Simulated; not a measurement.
# V2O2Si2, ωPBEh: a self-consistent calculation at fixed positions

Program: an electronic-structure code (development build), plane waves with its own PAW datasets. The cell is a known structure type with other elements put in, at an estimated volume. It was generated, and needn't be a real material.

## Input

Lengths are in Å, energies in eV and positions fractional. Keys for the starting density, mixing and convergence are left out.

```yaml
crystal:
  lattice:
    - [3.45648714, 0.0, 0.0]
    - [0.0, 3.45648714, 0.0]
    - [0.0, 0.0, 7.78691527]
  atoms:
    - { symbol: V, position: [0.0, 0.5, 0.27], spin: 2.0 }
    - { symbol: V, position: [0.5, 0.0, 0.73], spin: -2.0 }
    - { symbol: O, position: [0.0, 0.5, 0.625] }
    - { symbol: O, position: [0.5, 0.0, 0.375] }
    - { symbol: Si, position: [0.0, 0.0, 0.0] }
    - { symbol: Si, position: [0.5, 0.5, 0.0] }
kpoints:
  mp_grid: { grid: [5, 5, 3], shift: [0, 0, 0] }
magnetization:
  spin_polarized: true
scf:
  occupations: { method: fermi_dirac }
hamiltonian:
  pseudopotentials: { kind: paw }
  xc: wpbeh
basis:
  ecutwfc: 420
```

## Result

- Free energy: -8229.1646 eV per cell, -1371.5274 eV per atom (its zero depends on the PAW datasets)
- Energy extrapolated to zero smearing: -8229.1534 eV per cell
- Valence electrons: 46
- k-points at the start of the run: 12
- Spin: collinear
- Total spin moment of the cell: about 0.0 μB

Electrons near each atom are the smooth valence density's integral over a sphere (radii in Å: V 1.40, O 0.95, Si 1.40). The spheres may overlap, only waves up to 11 Å⁻¹ are summed, and the values aren't ionic charges. The spin moments are the program's own, from other spheres that don't overlap.

| Atom | Electrons | Spin moment, μB |
|---|---|---|
| V 1 | 11.53 | 2.05 |
| V 2 | 11.53 | -2.05 |
| O 3 | 5.42 | 0.17 |
| O 4 | 5.42 | -0.17 |
| Si 5 | 3.60 | 0.00 |
| Si 6 | 3.60 | 0.00 |

Long-wave Fourier components of the smooth valence density, as its integral over the cell times exp(-iG·r), in electrons:

| h k l | d, Å | Re | Im |
|---|---|---|---|
| 0 0 1 | 7.787 | -4.64 | 0.00 |
| 0 0 2 | 3.893 | -14.9 | 0.00 |
| 0 1 1 | 3.159 | 0.00 | 10.3 |
| 0 1 -1 | 3.159 | 0.00 | -10.3 |
| 1 0 1 | 3.159 | 0.00 | -10.3 |
| 1 0 -1 | 3.159 | 0.00 | 10.3 |
| 0 0 3 | 2.596 | 12.0 | 0.00 |
| 0 1 2 | 2.585 | 0.00 | 4.57 |
| 0 1 -2 | 2.585 | 0.00 | -4.57 |
| 1 0 2 | 2.585 | 0.00 | -4.57 |
| 1 0 -2 | 2.585 | 0.00 | 4.57 |
| 1 1 0 | 2.444 | -20.6 | 0.00 |
| 1 -1 0 | 2.444 | -20.6 | 0.00 |
| 1 1 1 | 2.332 | 7.26 | 0.00 |

This state isn't known to be the ground state. A hybrid can settle in a wrong state on a partly filled d or f shell, so these values are doubtful.
